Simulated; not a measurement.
# Gd2O2Cl2, revPBE: a self-consistent calculation at fixed positions

Program: an electronic-structure code (development build), plane waves with its own PAW datasets. The cell is a known structure type with other elements put in, at an estimated volume. It was generated, and needn't be a real material.

## Input

Lengths are in Å, energies in eV and positions fractional. Keys for the starting density, mixing and convergence are left out.

```yaml
crystal:
  lattice:
    - [4.054155, 0.0, 0.0]
    - [0.0, 4.054155, 0.0]
    - [0.0, 0.0, 6.863366]
  atoms:
    - { symbol: Gd, position: [0.0, 0.5, 0.18] }
    - { symbol: Gd, position: [0.5, 0.0, 0.82] }
    - { symbol: O, position: [0.0, 0.0, 0.0] }
    - { symbol: O, position: [0.5, 0.5, 0.0] }
    - { symbol: Cl, position: [0.0, 0.5, 0.64] }
    - { symbol: Cl, position: [0.5, 0.0, 0.36] }
kpoints:
  mp_grid: { grid: [5, 5, 3], shift: [0.5, 0.5, 0.0] }
magnetization:
  spin_polarized: false
scf:
  occupations: { method: methfessel_paxton, width: 0.1556 }
  lower_state_search: "off"
hamiltonian:
  pseudopotentials: { kind: paw }
  xc: revpbe
basis:
  ecutwfc: 420
```

## Result

- Free energy: -21978.3879 eV per cell, -3663.0647 eV per atom (its zero depends on the PAW datasets)
- Energy extrapolated to zero smearing: -21978.3668 eV per cell
- Valence electrons: 62
- k-points at the start of the run: 12
- Spin: not polarised

Electrons near each atom are the smooth valence density's integral over a sphere (radii in Å: Gd 1.40, O 0.95, Cl 1.28). The spheres may overlap, only waves up to 11 Å⁻¹ are summed, and the values aren't ionic charges.

| Atom | Electrons |
|---|---|
| Gd 1 | 15.73 |
| Gd 2 | 15.73 |
| O 3 | 5.63 |
| O 4 | 5.63 |
| Cl 5 | 6.25 |
| Cl 6 | 6.25 |

Long-wave Fourier components of the smooth valence density, as its integral over the cell times exp(-iG·r), in electrons:

| h k l | d, Å | Re | Im |
|---|---|---|---|
| 0 0 1 | 6.863 | 17.1 | 0.00 |
| 0 1 1 | 3.491 | 0.00 | 14.7 |
| 0 1 -1 | 3.491 | 0.00 | -14.7 |
| 1 0 1 | 3.491 | 0.00 | -14.7 |
| 1 0 -1 | 3.491 | 0.00 | 14.7 |
| 0 0 2 | 3.432 | -6.47 | 0.00 |
| 1 1 0 | 2.867 | -18.0 | 0.00 |
| 1 -1 0 | 2.867 | -18.0 | 0.00 |
| 1 1 1 | 2.645 | 4.00 | 0.00 |
| 1 1 -1 | 2.645 | 4.00 | 0.00 |
| 1 -1 1 | 2.645 | 4.00 | 0.00 |
| 1 -1 -1 | 2.645 | 4.00 | 0.00 |
| 0 1 2 | 2.619 | 0.00 | 19.9 |
| 0 1 -2 | 2.619 | 0.00 | -19.9 |

A later search on this cell and these settings reached a state 20 meV per atom lower, so the state above isn't the ground state.
